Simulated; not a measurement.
# Pd2SnMn, r2SCAN: a self-consistent calculation at fixed positions

Program: an electronic-structure code (development build), plane waves with its own PAW datasets. The cell is disordered. It was generated, and needn't be a real material.

## Input

Lengths are in Å, energies in eV and positions fractional. Keys for the starting density, mixing and convergence are left out.

```yaml
crystal:
  lattice:
    - [4.063501, 0.896772, 0.362321]
    - [-0.58159, 4.391414, -0.351219]
    - [-0.263668, 0.184737, 3.65861]
  atoms:
    - { symbol: Pd, position: [0.260788, 0.993896, 0.185648] }
    - { symbol: Sn, position: [0.845403, 0.155589, 0.699871] }
    - { symbol: Mn, position: [0.31825, 0.486369, 0.826584] }
    - { symbol: Pd, position: [0.771526, 0.655765, 0.34206] }
kpoints:
  mp_grid: { grid: [4, 4, 5], shift: [0.5, 0.5, 0.5] }
magnetization:
  spin_polarized: false
scf:
  occupations: { method: fermi_dirac }
  lower_state_search: "off"
hamiltonian:
  pseudopotentials: { kind: paw }
  xc: r2scan
basis:
  ecutwfc: 500
```

## Result

- Free energy: -23912.0874 eV per cell, -5978.0219 eV per atom (its zero depends on the PAW datasets)
- Energy extrapolated to zero smearing: -23911.9911 eV per cell
- Valence electrons: 65
- k-points at the start of the run: 40
- Spin: not polarised

Electrons near each atom are the smooth valence density's integral over a sphere (radii in Å: Pd 1.40, Sn 1.40, Mn 1.40). The spheres may overlap, only waves up to 11 Å⁻¹ are summed, and the values aren't ionic charges.

| Atom | Electrons |
|---|---|
| Pd 1 | 17.48 |
| Sn 2 | 12.51 |
| Mn 3 | 14.37 |
| Pd 4 | 17.43 |

Long-wave Fourier components of the smooth valence density, as the integral over the cell of the density times exp(-iG·r), in electrons:

| h k l | d, Å | Re | Im |
|---|---|---|---|
| 0 1 0 | 4.429 | -0.11 | 2.82 |
| 1 0 0 | 4.163 | 1.66 | -2.74 |
| 0 0 1 | 3.671 | 0.34 | -4.13 |
| 1 1 0 | 3.160 | 0.84 | -7.45 |
| 1 -1 0 | 2.921 | 9.50 | -2.73 |
| 0 1 -1 | 2.857 | -13.3 | 6.46 |
| 0 1 1 | 2.796 | 16.7 | -13.0 |
| 1 0 1 | 2.793 | -3.33 | -16.6 |
| 1 0 -1 | 2.714 | -5.27 | -15.9 |
| 1 1 1 | 2.402 | -15.6 | 18.6 |
| 1 1 -1 | 2.387 | 23.2 | -13.6 |
| 1 -1 1 | 2.325 | -26.9 | -1.85 |
| 1 -1 -1 | 2.248 | 23.2 | 4.44 |
| 0 2 0 | 2.215 | 11.2 | -11.3 |

This state isn't known to be the ground state. Spin polarisation was switched off, and a magnetic state may lie much lower.
